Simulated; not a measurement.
# TbSi2Pd2, PBE +U: a self-consistent calculation at fixed positions

Program: an electronic-structure code (development build), plane waves with its own PAW datasets. The cell is a known structure type with other elements put in, at an estimated volume. It was generated, and needn't be a real material.

## Input

Lengths are in Å, energies in eV and positions fractional. Keys for the starting density, mixing and convergence are left out.

```yaml
crystal:
  lattice:
    - [0.0, 4.15932933, 0.0]
    - [4.15932933, 0.0, 0.0]
    - [2.07966517, 2.07966517, -4.88146079]
  atoms:
    - { symbol: Tb, position: [0.0, 0.0, 0.0], spin: 6.0 }
    - { symbol: Si, position: [0.3783, 0.3783, 0.2434] }
    - { symbol: Si, position: [0.6217, 0.6217, 0.7566] }
    - { symbol: Pd, position: [0.75, 0.25, 0.5], spin: 1.0 }
    - { symbol: Pd, position: [0.25, 0.75, 0.5], spin: 1.0 }
kpoints:
  mp_grid: { grid: [5, 5, 4], shift: [0.0, 0.0, 0.5] }
magnetization:
  spin_polarized: true
scf:
  occupations: { method: fermi_dirac }
hamiltonian:
  pseudopotentials: { kind: paw }
  xc: pbe
  hubbard:
    projectors: all-electron-ortho-atomic
    sites:
      - { species: Pd, l: d, u_eff: 1.98 }
      - { species: Tb, l: f, u_eff: 5.53 }
basis:
  ecutwfc: 420
```

## Result

- Free energy: -25164.0123 eV per cell, -5032.8025 eV per atom (its zero depends on the PAW datasets)
- Energy extrapolated to zero smearing: -25163.9805 eV per cell
- Valence electrons: 63
- k-points at the start of the run: 50 (the crystal's symmetry wasn't imposed)
- Spin: collinear
- Total spin moment of the cell: about 6.1 μB

Electrons near each atom are the smooth valence density's integral over a sphere (radii in Å: Tb 1.40, Si 1.40, Pd 1.40). The spheres may overlap, only waves up to 11 Å⁻¹ are summed, and the values aren't ionic charges. The spin moments are the program's own, from other spheres that don't overlap.

| Atom | Electrons | Spin moment, μB |
|---|---|---|
| Tb 1 | 16.65 | 6.07 |
| Si 2 | 3.74 | -0.01 |
| Si 3 | 3.74 | -0.01 |
| Pd 4 | 17.65 | 0.00 |
| Pd 5 | 17.65 | 0.00 |

Long-wave Fourier components of the smooth valence density, as its integral over the cell times exp(-iG·r), in electrons:

| h k l | d, Å | Re | Im |
|---|---|---|---|
| 0 0 1 | 4.881 | -14.8 | 0.00 |
| 0 1 1 | 3.826 | 10.8 | 0.00 |
| 1 0 1 | 3.826 | 10.8 | 0.00 |
| 0 1 0 | 3.826 | 10.8 | 0.00 |
| 1 0 0 | 3.826 | 10.8 | 0.00 |
| 1 -1 0 | 2.941 | -9.74 | 0.00 |
| 1 1 1 | 2.941 | -9.74 | 0.00 |
| 0 1 2 | 2.563 | 10.7 | 0.00 |
| 1 0 2 | 2.563 | 10.7 | 0.00 |
| 0 1 -1 | 2.563 | 10.7 | 0.00 |
| 1 0 -1 | 2.563 | 10.7 | 0.00 |
| 1 1 2 | 2.519 | 29.7 | 0.00 |
| 1 -1 1 | 2.519 | 29.7 | 0.00 |
| 1 -1 -1 | 2.519 | 29.7 | 0.00 |

This state isn't known to be the ground state. An open f shell has many self-consistent states, and a run often ends in a higher one.
